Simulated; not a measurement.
# Ge4Ce2, PBE: a self-consistent calculation at fixed positions

Program: an electronic-structure code (development build), plane waves with its own PAW datasets. The cell matches entry 1529991 of the Crystallography Open Database, at 0.995 times its volume per atom.

## Input

Lengths are in Å, energies in eV and positions fractional. Keys for the starting density, mixing and convergence are left out.

```yaml
crystal:
  lattice:
    - [-2.10153143, 2.10153143, 7.07931562]
    - [2.10153143, -2.10153143, 7.07931562]
    - [2.10153143, 2.10153143, -7.07931562]
  atoms:
    - { symbol: Ge, position: [0.415, 0.415, 0.0] }
    - { symbol: Ge, position: [0.165, 0.665, 0.5] }
    - { symbol: Ge, position: [0.335, 0.835, 0.5] }
    - { symbol: Ge, position: [0.585, 0.585, 0.0] }
    - { symbol: Ce, position: [0.0, 0.0, 0.0] }
    - { symbol: Ce, position: [0.75, 0.25, 0.5] }
kpoints:
  mp_grid: { grid: [5, 5, 6], shift: [0.0, 0.0, 0.0] }
magnetization:
  spin_polarized: true
scf:
  occupations: { method: fermi_dirac }
hamiltonian:
  pseudopotentials: { kind: paw }
  xc: pbe
basis:
  ecutwfc: 420
```

## Result

- Free energy: -30334.3267 eV per cell, -5055.7211 eV per atom (its zero depends on the PAW datasets)
- Energy extrapolated to zero smearing: -30334.1456 eV per cell
- Valence electrons: 80
- k-points at the start of the run: 48
- Spin: collinear
- Total spin moment of the cell: about 1.0 μB

Electrons near each atom are the smooth valence density's integral over a sphere (radii in Å: Ge 1.40, Ce 1.40). The spheres may overlap, only waves up to 11 Å⁻¹ are summed, and the values aren't ionic charges. The spin moments are the program's own, from other spheres that don't overlap.

| Atom | Electrons | Spin moment, μB |
|---|---|---|
| Ge 1 | 13.30 | 0.00 |
| Ge 2 | 13.30 | 0.00 |
| Ge 3 | 13.30 | 0.00 |
| Ge 4 | 13.30 | 0.00 |
| Ce 5 | 9.42 | 0.43 |
| Ce 6 | 9.42 | 0.43 |

Long-wave Fourier components of the smooth valence density, as its integral over the cell times exp(-iG·r), in electrons:

| h k l | d, Å | Re | Im |
|---|---|---|---|
| 0 1 0 | 4.029 | -12.4 | 12.4 |
| 0 1 -1 | 4.029 | -12.4 | -12.4 |
| 1 0 0 | 4.029 | -12.4 | -12.4 |
| 1 0 -1 | 4.029 | -12.4 | 12.4 |
| 2 2 -2 | 3.540 | -11.0 | 0.00 |
| 1 2 -2 | 3.139 | 5.49 | -5.49 |
| 1 2 -1 | 3.139 | 5.49 | 5.49 |
| 2 1 -2 | 3.139 | 5.49 | 5.49 |
| 2 1 -1 | 3.139 | 5.49 | -5.49 |
| 0 2 -1 | 2.740 | 25.3 | 0.00 |
| 1 1 0 | 2.740 | 25.3 | 0.00 |
| 1 1 -2 | 2.740 | 25.3 | 0.00 |
| 2 0 -1 | 2.740 | 25.3 | 0.00 |
| 2 3 -3 | 2.349 | 17.4 | 17.4 |

This state isn't known to be the ground state. An open f shell has many self-consistent states, and a run often ends in a higher one.
